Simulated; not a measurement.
# V2O2Cl2, a composed functional: a self-consistent calculation at fixed positions

Program: an electronic-structure code (development build), plane waves with its own PAW datasets. The cell is a crystal's, with a point defect. It was generated, and needn't be a real material.

## Input

Lengths are in Å, energies in eV and positions fractional. Keys for the starting density, mixing and convergence are left out.

```yaml
crystal:
  lattice:
    - [3.856556, 0.108186, 0.007942]
    - [0.094448, 3.230002, -0.057748]
    - [0.016619, -0.138419, 7.849041]
  atoms:
    - { symbol: V, position: [0.017324, 0.42635, 0.118473] }
    - { symbol: V, position: [0.54077, 0.0292, 0.892937] }
    - { symbol: O, position: [0.965709, 0.013106, 0.360197] }
    - { symbol: Cl, position: [0.471623, 0.478035, 0.68218] }
    - { symbol: Cl, position: [0.024027, 0.949109, 0.945634] }
    - { symbol: O, position: [0.487105, 0.543366, 0.046374] }
kpoints:
  mp_grid: { grid: [5, 6, 3], shift: [0.5, 0.0, 0.5] }
magnetization:
  spin_polarized: false
scf:
  occupations: { method: methfessel_paxton, width: 0.2601 }
  lower_state_search: "off"
hamiltonian:
  pseudopotentials: { kind: paw }
  xc: { exchange: b88, correlation: pbe }
total_charge: 2
basis:
  ecutwfc: 420
```

## Result

- Free energy: -9149.5009 eV per cell, -1524.9168 eV per atom (its zero depends on the PAW datasets)
- Energy extrapolated to zero smearing: -9149.4968 eV per cell
- Valence electrons: 50
- k-points at the start of the run: 46
- Spin: not polarised

Electrons near each atom are the smooth valence density's integral over a sphere (radii in Å: V 1.40, O 0.95, Cl 1.28). The spheres may overlap, only waves up to 11 Å⁻¹ are summed, and the values aren't ionic charges.

| Atom | Electrons |
|---|---|
| V 1 | 12.42 |
| V 2 | 13.27 |
| O 3 | 5.04 |
| Cl 4 | 5.98 |
| Cl 5 | 7.08 |
| O 6 | 5.66 |

Long-wave Fourier components of the smooth valence density, as its integral over the cell times exp(-iG·r), in electrons:

| h k l | d, Å | Re | Im |
|---|---|---|---|
| 0 0 1 | 7.845 | 22.9 | 1.08 |
| 0 0 2 | 3.923 | 6.89 | 1.51 |
| 1 0 0 | 3.852 | 0.00 | 0.58 |
| 1 0 1 | 3.465 | -2.85 | -16.0 |
| 1 0 -1 | 3.450 | -1.69 | 15.5 |
| 0 1 0 | 3.225 | 0.79 | -3.91 |
| 0 1 -1 | 3.021 | 0.04 | -7.26 |
| 0 1 1 | 2.946 | -2.71 | 4.48 |
| 1 0 2 | 2.756 | -4.64 | -5.06 |
| 1 0 -2 | 2.740 | 3.06 | 4.90 |
| 0 0 3 | 2.615 | 2.33 | -2.62 |
| 1 1 0 | 2.545 | -0.72 | 1.53 |
| 0 1 -2 | 2.536 | 2.66 | -21.2 |
| 0 1 2 | 2.448 | -1.01 | 22.7 |

This state isn't known to be the ground state.
